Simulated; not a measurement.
# BaSnAg2Se4, r2SCAN: a self-consistent calculation at fixed positions

Program: an electronic-structure code (development build), plane waves with its own PAW datasets. The cell matches entry 4000566 of the Crystallography Open Database, at 1.007 times its volume per atom.

## Input

Lengths are in Å, energies in eV and positions fractional. Keys for the starting density, mixing and convergence are left out.

```yaml
crystal:
  lattice:
    - [-3.56553501, 3.75795785, 4.17793071]
    - [3.56553501, -3.75795785, 4.17793071]
    - [3.56553501, 3.75795785, -4.17793071]
  atoms:
    - { symbol: Ba, position: [0.0, 0.0, 0.0] }
    - { symbol: Sn, position: [0.5, 0.5, 0.0] }
    - { symbol: Ag, position: [0.69269, 0.19269, 0.5] }
    - { symbol: Ag, position: [0.30731, 0.80731, 0.5] }
    - { symbol: Se, position: [0.52386, 0.53313, 0.40103] }
    - { symbol: Se, position: [0.1321, 0.12283, 0.59897] }
    - { symbol: Se, position: [0.47614, 0.87717, 0.00927] }
    - { symbol: Se, position: [0.8679, 0.46687, 0.99073] }
kpoints:
  mp_grid: { grid: [3, 4, 4], shift: [0.5, 0.5, 0.5] }
magnetization:
  spin_polarized: false
scf:
  occupations: { method: fermi_dirac, width: 0.023 }
  lower_state_search: "off"
hamiltonian:
  pseudopotentials: { kind: paw }
  xc: r2scan
basis:
  ecutwfc: 500
```

## Result

- Free energy: -49130.4800 eV per cell, -6141.3100 eV per atom (its zero depends on the PAW datasets)
- Energy extrapolated to zero smearing: -49130.4800 eV per cell
- Valence electrons: 126
- k-points at the start of the run: 24
- Spin: not polarised

Electrons near each atom are the smooth valence density's integral over a sphere (radii in Å: Ba 1.40, Sn 1.40, Ag 1.40, Se 1.40). The spheres may overlap, only waves up to 11 Å⁻¹ are summed, and the values aren't ionic charges.

| Atom | Electrons |
|---|---|
| Ba 1 | 7.28 |
| Sn 2 | 12.32 |
| Ag 3 | 18.01 |
| Ag 4 | 18.01 |
| Se 5 | 15.10 |
| Se 6 | 15.10 |
| Se 7 | 15.10 |
| Se 8 | 15.10 |

Long-wave Fourier components of the smooth valence density, as its integral over the cell times exp(-iG·r), in electrons:

| h k l | d, Å | Re | Im |
|---|---|---|---|
| 0 1 -1 | 5.588 | -25.3 | 0.00 |
| 1 0 0 | 5.588 | -25.3 | 0.00 |
| 0 1 0 | 5.424 | -0.31 | 0.00 |
| 1 0 -1 | 5.424 | -0.31 | 0.00 |
| 0 0 1 | 5.173 | -9.88 | 0.00 |
| 1 -1 0 | 5.173 | -9.88 | 0.00 |
| 1 1 -1 | 4.178 | -36.1 | 0.00 |
| 1 -1 1 | 3.758 | 4.72 | 0.00 |
| 1 -1 -1 | 3.566 | 1.00 | 0.00 |
| 1 1 -2 | 3.250 | 30.1 | -34.5 |
| 0 2 -1 | 3.250 | 30.1 | 34.5 |
| 1 1 0 | 3.250 | 30.1 | -34.5 |
| 2 0 -1 | 3.250 | 30.1 | 34.5 |
| 0 1 -2 | 3.089 | 8.95 | 23.8 |

This state isn't known to be the ground state.
